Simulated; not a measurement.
# SmNi2Sn2, PBE: a self-consistent calculation at fixed positions

Program: an electronic-structure code (development build), plane waves with its own PAW datasets. The cell is strained, with displaced atoms. It was generated, and needn't be a real material.

## Input

Lengths are in Å, energies in eV and positions fractional. Keys for the starting density, mixing and convergence are left out.

```yaml
crystal:
  lattice:
    - [0.135531, 4.472259, -0.094871]
    - [4.417794, 0.135531, -0.0566]
    - [2.341693, 2.412896, -5.071224]
  atoms:
    - { symbol: Sm, position: [0.95623, 0.981595, 0.031132] }
    - { symbol: Ni, position: [0.716145, 0.211115, 0.476404] }
    - { symbol: Ni, position: [0.24609, 0.78748, 0.468299] }
    - { symbol: Sn, position: [0.370729, 0.37846, 0.273379] }
    - { symbol: Sn, position: [0.64059, 0.676243, 0.736338] }
kpoints:
  mp_grid: { grid: [5, 5, 4], shift: [0.5, 0.5, 0.5] }
magnetization:
  spin_polarized: false
scf:
  occupations: { method: fermi_dirac }
  lower_state_search: "off"
hamiltonian:
  pseudopotentials: { kind: paw }
  xc: pbe
basis:
  ecutwfc: 420
```

## Result

- Free energy: -31968.7500 eV per cell, -6393.7500 eV per atom (its zero depends on the PAW datasets)
- Energy extrapolated to zero smearing: -31968.3158 eV per cell
- Valence electrons: 80
- k-points at the start of the run: 50
- Spin: not polarised

Electrons near each atom are the smooth valence density's integral over a sphere (radii in Å: Sm 1.40, Ni 1.38, Sn 1.40). The spheres may overlap, only waves up to 11 Å⁻¹ are summed, and the values aren't ionic charges.

| Atom | Electrons |
|---|---|
| Sm 1 | 13.67 |
| Ni 2 | 17.99 |
| Ni 3 | 17.81 |
| Sn 4 | 12.70 |
| Sn 5 | 12.63 |

Long-wave Fourier components of the smooth valence density, as its integral over the cell times exp(-iG·r), in electrons:

| h k l | d, Å | Re | Im |
|---|---|---|---|
| 0 0 1 | 4.991 | -22.3 | -7.94 |
| 1 0 1 | 4.139 | -0.52 | 2.40 |
| 0 1 1 | 4.071 | -9.99 | 0.93 |
| 1 0 0 | 4.012 | -5.67 | 3.12 |
| 0 1 0 | 3.999 | 6.37 | 3.34 |
| 1 1 1 | 3.236 | 0.13 | -10.2 |
| 1 -1 0 | 3.047 | -2.14 | 0.52 |
| 1 1 2 | 2.776 | 30.1 | 11.6 |
| 1 0 2 | 2.723 | 18.9 | -2.58 |
| 0 1 2 | 2.687 | 22.9 | -3.02 |
| 1 1 0 | 2.658 | 28.0 | 6.56 |
| 0 1 -1 | 2.626 | 12.9 | 1.67 |
| 1 0 -1 | 2.616 | 21.4 | 3.14 |
| 1 -1 1 | 2.615 | 28.5 | 6.50 |

This state isn't known to be the ground state.
